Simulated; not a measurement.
# Mg3Tl3Ce3, PBE: a self-consistent calculation at fixed positions

Program: an electronic-structure code (development build), plane waves with its own PAW datasets. The cell matches entry 7222793 of the Crystallography Open Database, at 1.003 times its volume per atom.

## Input

Lengths are in Å, energies in eV and positions fractional. Keys for the starting density, mixing and convergence are left out.

```yaml
crystal:
  lattice:
    - [7.74935167, 0.0, 0.0]
    - [-3.87467583, 6.71113275, 0.0]
    - [0.0, 0.0, 4.74261123]
  atoms:
    - { symbol: Mg, position: [0.7561, 0.0, 0.5], spin: 0.0 }
    - { symbol: Mg, position: [0.2439, 0.2439, 0.5], spin: 0.0 }
    - { symbol: Mg, position: [0.0, 0.7561, 0.5], spin: 0.0 }
    - { symbol: Tl, position: [0.0, 0.0, 0.0], spin: 0.0 }
    - { symbol: Tl, position: [0.6667, 0.3333, 0.5], spin: 0.0 }
    - { symbol: Tl, position: [0.3333, 0.6667, 0.5], spin: 0.0 }
    - { symbol: Ce, position: [0.42431, 0.0, 0.0], spin: 1.0 }
    - { symbol: Ce, position: [0.57569, 0.57569, 0.0], spin: 1.0 }
    - { symbol: Ce, position: [0.0, 0.42431, 0.0], spin: 1.0 }
kpoints:
  mp_grid: { grid: [3, 3, 4], shift: [0.0, 0.0, 0.5] }
magnetization:
  spin_polarized: true
scf:
  occupations: { method: fermi_dirac }
hamiltonian:
  pseudopotentials: { kind: paw }
  xc: pbe
basis:
  ecutwfc: 420
```

## Result

- Free energy: -59833.0123 eV per cell, -6648.1125 eV per atom (its zero depends on the PAW datasets)
- Energy extrapolated to zero smearing: -59832.6596 eV per cell
- Valence electrons: 105
- k-points at the start of the run: 8
- Spin: collinear
- Total spin moment of the cell: about 3.0 μB

Electrons near each atom are the smooth valence density's integral over a sphere (radii in Å: Mg 1.40, Tl 1.40, Ce 1.40). The spheres may overlap, only waves up to 11 Å⁻¹ are summed, and the values aren't ionic charges. The spin moments are the program's own, from other spheres that don't overlap.

| Atom | Electrons | Spin moment, μB |
|---|---|---|
| Mg 1 | 8.91 | 0.00 |
| Mg 2 | 8.91 | 0.00 |
| Mg 3 | 8.91 | 0.00 |
| Tl 4 | 11.44 | -0.01 |
| Tl 5 | 11.49 | -0.01 |
| Tl 6 | 11.49 | -0.01 |
| Ce 7 | 9.29 | 0.93 |
| Ce 8 | 9.29 | 0.93 |
| Ce 9 | 9.29 | 0.93 |

Long-wave Fourier components of the smooth valence density, as its integral over the cell times exp(-iG·r), in electrons:

| h k l | d, Å | Re | Im |
|---|---|---|---|
| 1 -1 0 | 6.711 | 2.23 | 0.00 |
| 0 1 0 | 6.711 | 2.24 | 0.00 |
| 1 0 0 | 6.711 | 2.24 | 0.00 |
| 0 0 1 | 4.743 | -11.6 | 0.00 |
| 1 -2 0 | 3.875 | 11.4 | 3.89 |
| 2 -1 0 | 3.875 | 11.4 | -3.89 |
| 1 1 0 | 3.875 | 11.4 | 3.89 |
| 1 -1 1 | 3.873 | 3.99 | 0.00 |
| 1 -1 -1 | 3.873 | 3.99 | 0.00 |
| 0 1 1 | 3.873 | 3.98 | 0.00 |
| 0 1 -1 | 3.873 | 3.98 | 0.00 |
| 1 0 1 | 3.873 | 3.98 | 0.00 |
| 1 0 -1 | 3.873 | 3.98 | 0.00 |
| 2 -2 0 | 3.356 | 4.21 | 0.00 |

This state isn't known to be the ground state. An open f shell has many self-consistent states, and a run often ends in a higher one.
